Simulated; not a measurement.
# Pt4Si4Fe4, r2SCAN with spin-orbit coupling: a self-consistent calculation at fixed positions

Program: an electronic-structure code (development build), plane waves with its own PAW datasets. The cell is a known structure type with other elements put in, at an estimated volume. It was generated, and needn't be a real material.

## Input

Lengths are in Å, energies in eV and positions fractional. Keys for the starting density, mixing and convergence are left out.

```yaml
crystal:
  lattice:
    - [5.973986, 0.0, 0.0]
    - [0.0, 5.973986, 0.0]
    - [0.0, 0.0, 5.973986]
  atoms:
    - { symbol: Pt, position: [0.0, 0.0, 0.0] }
    - { symbol: Pt, position: [0.5, 0.0, 0.5] }
    - { symbol: Pt, position: [0.5, 0.5, 0.0] }
    - { symbol: Pt, position: [0.0, 0.5, 0.5] }
    - { symbol: Si, position: [0.374, 0.374, 0.374] }
    - { symbol: Si, position: [0.126, 0.626, 0.874] }
    - { symbol: Si, position: [0.874, 0.126, 0.626] }
    - { symbol: Si, position: [0.626, 0.874, 0.126] }
    - { symbol: Fe, position: [0.62, 0.62, 0.62] }
    - { symbol: Fe, position: [0.88, 0.38, 0.12] }
    - { symbol: Fe, position: [0.12, 0.88, 0.38] }
    - { symbol: Fe, position: [0.38, 0.12, 0.88] }
kpoints:
  mp_grid: { grid: [3, 3, 3], shift: [0.5, 0.5, 0.5] }
magnetization:
  noncollinear: true
  spin_orbit: true
scf:
  occupations: { method: methfessel_paxton, width: 0.052 }
hamiltonian:
  pseudopotentials: { kind: paw_fr }
  xc: r2scan
basis:
  ecutwfc: 500
```

## Result

- Free energy: -70532.2357 eV per cell, -5877.6863 eV per atom (its zero depends on the PAW datasets)
- Energy extrapolated to zero smearing: -70532.2349 eV per cell
- Valence electrons: 152
- k-points at the start of the run: 4
- Spin: spinor wavefunctions, with every site's spin moment under 0.01 μB

Electrons near each atom are the smooth valence density's integral over a sphere (radii in Å: Pt 1.40, Si 1.40, Fe 1.40). The spheres may overlap, only waves up to 11 Å⁻¹ are summed, and the values aren't ionic charges.

| Atom | Electrons |
|---|---|
| Pt 1 | 17.23 |
| Pt 2 | 17.23 |
| Pt 3 | 17.23 |
| Pt 4 | 17.23 |
| Si 5 | 3.26 |
| Si 6 | 3.26 |
| Si 7 | 3.26 |
| Si 8 | 3.26 |
| Fe 9 | 15.52 |
| Fe 10 | 15.52 |
| Fe 11 | 15.52 |
| Fe 12 | 15.52 |

Long-wave Fourier components of the smooth valence density, as its integral over the cell times exp(-iG·r), in electrons:

| h k l | d, Å | Re | Im |
|---|---|---|---|
| 0 1 1 | 4.224 | 0.00 | -22.4 |
| 0 1 -1 | 4.224 | 0.00 | -22.4 |
| 1 0 1 | 4.224 | 0.00 | -22.4 |
| 1 0 -1 | 4.224 | 0.00 | 22.4 |
| 1 1 0 | 4.224 | 0.00 | -22.4 |
| 1 -1 0 | 4.224 | 0.00 | -22.4 |
| 1 1 1 | 3.449 | 27.6 | -13.7 |
| 1 1 -1 | 3.449 | 27.6 | 13.7 |
| 1 -1 1 | 3.449 | 27.6 | 13.7 |
| 1 -1 -1 | 3.449 | 27.6 | -13.7 |
| 0 0 2 | 2.987 | 46.3 | 0.00 |
| 0 2 0 | 2.987 | 46.3 | 0.00 |
| 2 0 0 | 2.987 | 46.3 | 0.00 |
| 0 1 2 | 2.672 | 0.00 | 29.2 |

A later search on this cell and these settings reached a lower state, so the state above isn't the ground state.
